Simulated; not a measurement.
# Se3, HSE06 with spin-orbit coupling: a self-consistent calculation at fixed positions

Program: an electronic-structure code (development build), plane waves with its own PAW datasets. The cell is a known structure type with other elements put in, at an estimated volume. It was generated, and needn't be a real material.

## Input

Lengths are in Å, energies in eV and positions fractional. Keys for the starting density, mixing and convergence are left out.

```yaml
crystal:
  lattice:
    - [4.041084, 0.0, 0.0]
    - [-2.020542, 3.499682, 0.0]
    - [0.0, 0.0, 5.369672]
  atoms:
    - { symbol: Se, position: [0.7364, 0.0, 0.3333] }
    - { symbol: Se, position: [0.0, 0.7364, 0.66663] }
    - { symbol: Se, position: [0.2636, 0.2636, 0.99997] }
kpoints:
  mp_grid: { grid: [3, 3, 2], shift: [0, 0, 0] }
magnetization:
  noncollinear: true
  spin_orbit: true
scf:
  occupations: { method: fermi_dirac, width: 0.1458 }
hamiltonian:
  pseudopotentials: { kind: paw_fr }
  xc: hse06
basis:
  ecutwfc: 420
```

## Result

The hybrid ran on the mesh above. Its free energy and density were then corrected to a 5×5×4 mesh, by adding the change that a PBE run showed between the two meshes.

- Free energy: -16408.5497 eV per cell, -5469.5166 eV per atom (its zero depends on the PAW datasets)
- Valence electrons: 48
- k-points at the start of the run: 6
- Spin: spinor wavefunctions, with every site's spin moment under 0.01 μB

Electrons near each atom are the smooth valence density's integral over a sphere (radii in Å: Se 1.40). The spheres may overlap, only waves up to 11 Å⁻¹ are summed, and the values aren't ionic charges.

| Atom | Electrons |
|---|---|
| Se 1 | 14.77 |
| Se 2 | 14.77 |
| Se 3 | 14.77 |

Long-wave Fourier components of the smooth valence density, as its integral over the cell times exp(-iG·r), in electrons:

| h k l | d, Å | Re | Im |
|---|---|---|---|
| 0 1 0 | 3.500 | 9.71 | 0.00 |
| 1 0 0 | 3.500 | 9.71 | 0.00 |
| 1 -1 0 | 3.500 | 9.71 | 0.00 |
| 0 1 1 | 2.932 | -14.9 | -25.9 |
| 0 1 -1 | 2.932 | 3.38 | -5.86 |
| 1 0 1 | 2.932 | 3.39 | -5.86 |
| 1 0 -1 | 2.932 | -14.9 | -25.9 |
| 1 -1 1 | 2.932 | 29.9 | 0.01 |
| 1 -1 -1 | 2.932 | -6.76 | 0.00 |
| 0 1 2 | 2.130 | 2.74 | -4.74 |
| 0 1 -2 | 2.130 | -11.7 | -20.2 |
| 1 0 2 | 2.130 | -11.6 | -20.2 |
| 1 0 -2 | 2.130 | 2.74 | -4.74 |
| 1 -1 2 | 2.130 | -5.48 | 0.00 |

This state isn't known to be the ground state.
